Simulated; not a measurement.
# Bi2O4Br2Sr2, r2SCAN: a self-consistent calculation at fixed positions

Program: an electronic-structure code (development build), plane waves with its own PAW datasets. The cell is a slab in vacuum. It was generated, and needn't be a real material.

## Input

Lengths are in Å, energies in eV and positions fractional. Keys for the starting density, mixing and convergence are left out.

```yaml
crystal:
  lattice:
    - [9.011355, 0.0, 0.0]
    - [1.923496, -5.549355, 0.0]
    - [0.0, 0.0, 15.581005]
  atoms:
    - { symbol: Bi, position: [0.176231, 0.949531, 0.207043] }
    - { symbol: Bi, position: [0.555217, 0.760317, 0.253706] }
    - { symbol: O, position: [0.32543, 0.089205, 0.234074] }
    - { symbol: O, position: [0.18664, 0.670536, 0.086629] }
    - { symbol: O, position: [0.374665, 0.587181, 0.227] }
    - { symbol: O, position: [0.181337, 0.186156, 0.108325] }
    - { symbol: Br, position: [0.536704, 0.700574, 0.014436] }
    - { symbol: Br, position: [0.744664, 0.166506, 0.162132] }
    - { symbol: Sr, position: [0.425571, 0.312001, 0.110371] }
    - { symbol: Sr, position: [0.944832, 0.554154, 0.081587] }
kpoints:
  mp_grid: { grid: [2, 3, 1], shift: [0.0, 0.0, 0.0] }
magnetization:
  spin_polarized: false
scf:
  occupations: { method: fermi_dirac, width: 0.0484 }
  lower_state_search: "off"
hamiltonian:
  pseudopotentials: { kind: paw }
  xc: r2scan
basis:
  ecutwfc: 500
```

## Result

- Free energy: -39794.3887 eV per cell, -3979.4389 eV per atom (its zero depends on the PAW datasets)
- Energy extrapolated to zero smearing: -39794.3637 eV per cell
- Valence electrons: 88
- k-points at the start of the run: 4
- Spin: not polarised

Electrons near each atom are the smooth valence density's integral over a sphere (radii in Å: Bi 1.40, O 0.95, Br 1.40, Sr 1.40). The spheres may overlap, only waves up to 11 Å⁻¹ are summed, and the values aren't ionic charges.

| Atom | Electrons |
|---|---|
| Bi 1 | 13.20 |
| Bi 2 | 12.61 |
| O 3 | 5.76 |
| O 4 | 5.50 |
| O 5 | 5.58 |
| O 6 | 5.61 |
| Br 7 | 6.04 |
| Br 8 | 6.12 |
| Sr 9 | 8.08 |
| Sr 10 | 7.95 |

Long-wave Fourier components of the smooth valence density, as the integral over the cell of the density times exp(-iG·r), in electrons:

| h k l | d, Å | Re | Im |
|---|---|---|---|
| 0 0 1 | 15.581 | 40.9 | -64.4 |
| 1 0 0 | 8.514 | -14.9 | -21.3 |
| 0 0 2 | 7.790 | -22.6 | -42.5 |
| 1 0 1 | 7.472 | -18.4 | 3.21 |
| 1 0 -1 | 7.472 | 17.8 | -21.4 |
| 1 0 2 | 5.748 | -1.91 | 5.52 |
| 1 0 -2 | 5.748 | 25.3 | 14.1 |
| 1 1 0 | 5.555 | 1.43 | -15.7 |
| 0 1 0 | 5.549 | 2.85 | 11.3 |
| 1 1 1 | 5.233 | -14.8 | -3.35 |
| 1 1 -1 | 5.233 | 12.6 | 3.47 |
| 0 1 1 | 5.228 | 1.47 | -7.63 |
| 0 1 -1 | 5.228 | -13.6 | 9.10 |
| 0 0 3 | 5.194 | -17.9 | 3.70 |

This state isn't known to be the ground state.
